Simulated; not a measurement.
# Pd4Si4Er2, PBE: a self-consistent calculation at fixed positions

Program: an electronic-structure code (development build), plane waves with its own PAW datasets. The cell is disordered. It was generated, and needn't be a real material.

## Input

Lengths are in Å, energies in eV and positions fractional. Keys for the starting density, mixing and convergence are left out.

```yaml
crystal:
  lattice:
    - [5.934301, -0.900305, 0.608844]
    - [0.583294, 5.476408, 0.400117]
    - [-0.459178, -0.370573, 5.540995]
  atoms:
    - { symbol: Pd, position: [0.841148, 0.756137, 0.123494] }
    - { symbol: Pd, position: [0.116523, 0.065224, 0.892778] }
    - { symbol: Pd, position: [0.342085, 0.436266, 0.106806] }
    - { symbol: Pd, position: [0.740566, 0.24772, 0.104551] }
    - { symbol: Si, position: [0.316689, 0.390958, 0.664865] }
    - { symbol: Si, position: [0.01839, 0.404264, 0.391561] }
    - { symbol: Si, position: [0.025497, 0.645354, 0.731023] }
    - { symbol: Si, position: [0.56257, 0.622399, 0.433516] }
    - { symbol: Er, position: [0.227637, 0.952736, 0.387478] }
    - { symbol: Er, position: [0.714819, 0.071097, 0.605008] }
kpoints:
  mp_grid: { grid: [3, 3, 3], shift: [0.5, 0.5, 0.0] }
magnetization:
  spin_polarized: false
scf:
  occupations: { method: fermi_dirac, width: 0.1056 }
  lower_state_search: "off"
hamiltonian:
  pseudopotentials: { kind: paw }
  xc: pbe
basis:
  ecutwfc: 420
```

## Result

- Free energy: -54609.7833 eV per cell, -5460.9783 eV per atom (its zero depends on the PAW datasets)
- Energy extrapolated to zero smearing: -54609.1677 eV per cell
- Valence electrons: 132
- k-points at the start of the run: 14
- Spin: not polarised

Electrons near each atom are the smooth valence density's integral over a sphere (radii in Å: Pd 1.40, Si 1.40, Er 1.40). The spheres may overlap, only waves up to 11 Å⁻¹ are summed, and the values aren't ionic charges.

| Atom | Electrons |
|---|---|
| Pd 1 | 17.36 |
| Pd 2 | 17.43 |
| Pd 3 | 17.40 |
| Pd 4 | 17.31 |
| Si 5 | 3.77 |
| Si 6 | 3.66 |
| Si 7 | 3.54 |
| Si 8 | 3.50 |
| Er 9 | 20.16 |
| Er 10 | 20.09 |

Long-wave Fourier components of the smooth valence density, as the integral over the cell of the density times exp(-iG·r), in electrons:

| h k l | d, Å | Re | Im |
|---|---|---|---|
| 1 0 0 | 6.026 | 11.3 | 2.70 |
| 0 0 1 | 5.570 | 12.3 | -19.0 |
| 0 1 0 | 5.518 | 28.0 | -14.2 |
| 1 0 1 | 4.151 | 4.76 | 6.66 |
| 1 -1 0 | 4.146 | 10.6 | -6.24 |
| 1 0 -1 | 4.032 | 12.0 | -0.18 |
| 1 1 0 | 3.997 | 19.4 | 12.1 |
| 0 1 -1 | 3.923 | -28.7 | -20.8 |
| 0 1 1 | 3.917 | -12.0 | 5.71 |
| 1 -1 1 | 3.360 | 9.72 | -5.16 |
| 1 -1 -1 | 3.293 | 37.7 | 1.00 |
| 1 1 1 | 3.276 | 0.32 | 5.02 |
| 1 1 -1 | 3.220 | 2.26 | 7.09 |
| 2 0 0 | 3.013 | -44.9 | -2.50 |

This state isn't known to be the ground state. Spin polarisation was switched off, and a magnetic state may lie much lower.
